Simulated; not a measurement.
# O4YAuBi2, RPBE: a self-consistent calculation at fixed positions

Program: an electronic-structure code (development build), plane waves with its own PAW datasets. The cell is a crystal's, with a point defect. It was generated, and needn't be a real material.

## Input

Lengths are in Å, energies in eV and positions fractional. Keys for the starting density, mixing and convergence are left out.

```yaml
crystal:
  lattice:
    - [3.919761, 0.023413, 0.076721]
    - [0.023413, 3.906368, -0.026864]
    - [0.177089, -0.062007, 9.017906]
  atoms:
    - { symbol: O, position: [0.494905, 0.979566, 0.856876] }
    - { symbol: O, position: [0.000242, 0.491364, 0.843959] }
    - { symbol: O, position: [0.512894, 0.01373, 0.155558] }
    - { symbol: O, position: [0.995925, 0.529931, 0.150346] }
    - { symbol: "Y", position: [0.972999, 0.017682, 0.994332] }
    - { symbol: Au, position: [0.020508, 0.005352, 0.501366] }
    - { symbol: Bi, position: [0.503152, 0.515297, 0.727424] }
    - { symbol: Bi, position: [0.472378, 0.521461, 0.277236] }
kpoints:
  mp_grid: { grid: [5, 5, 2], shift: [0.5, 0.0, 0.0] }
magnetization:
  spin_polarized: false
scf:
  occupations: { method: fermi_dirac, width: 0.0642 }
  lower_state_search: "off"
hamiltonian:
  pseudopotentials: { kind: paw }
  xc: rpbe
total_charge: 1
basis:
  ecutwfc: 420
```

## Result

- Free energy: -44133.4437 eV per cell, -5516.6805 eV per atom (its zero depends on the PAW datasets)
- Energy extrapolated to zero smearing: -44133.4148 eV per cell
- Valence electrons: 83
- k-points at the start of the run: 26
- Spin: not polarised

Electrons near each atom are the smooth valence density's integral over a sphere (radii in Å: O 0.95, Y 1.40, Au 1.40, Bi 1.40). The spheres may overlap, only waves up to 11 Å⁻¹ are summed, and the values aren't ionic charges.

| Atom | Electrons |
|---|---|
| O 1 | 5.68 |
| O 2 | 5.67 |
| O 3 | 5.64 |
| O 4 | 5.63 |
| Y 5 | 8.87 |
| Au 6 | 17.60 |
| Bi 7 | 12.67 |
| Bi 8 | 12.62 |

Long-wave Fourier components of the smooth valence density, as its integral over the cell times exp(-iG·r), in electrons:

| h k l | d, Å | Re | Im |
|---|---|---|---|
| 0 0 1 | 9.012 | 1.30 | 0.41 |
| 0 0 2 | 4.506 | -4.78 | 0.99 |
| 1 0 0 | 3.917 | 1.31 | -1.82 |
| 0 1 0 | 3.906 | 1.48 | 1.93 |
| 1 0 1 | 3.645 | -5.55 | 3.76 |
| 0 1 -1 | 3.602 | -4.48 | 0.14 |
| 0 1 1 | 3.566 | -3.44 | -0.20 |
| 1 0 -1 | 3.542 | -3.10 | 2.75 |
| 1 0 2 | 3.016 | 32.3 | -0.23 |
| 0 0 3 | 3.004 | -16.6 | 1.10 |
| 0 1 -2 | 2.972 | 31.9 | -2.77 |
| 0 1 2 | 2.931 | 31.4 | -2.73 |
| 1 0 -2 | 2.900 | 29.1 | 0.85 |
| 1 1 0 | 2.783 | 13.0 | -1.54 |

This state isn't known to be the ground state.
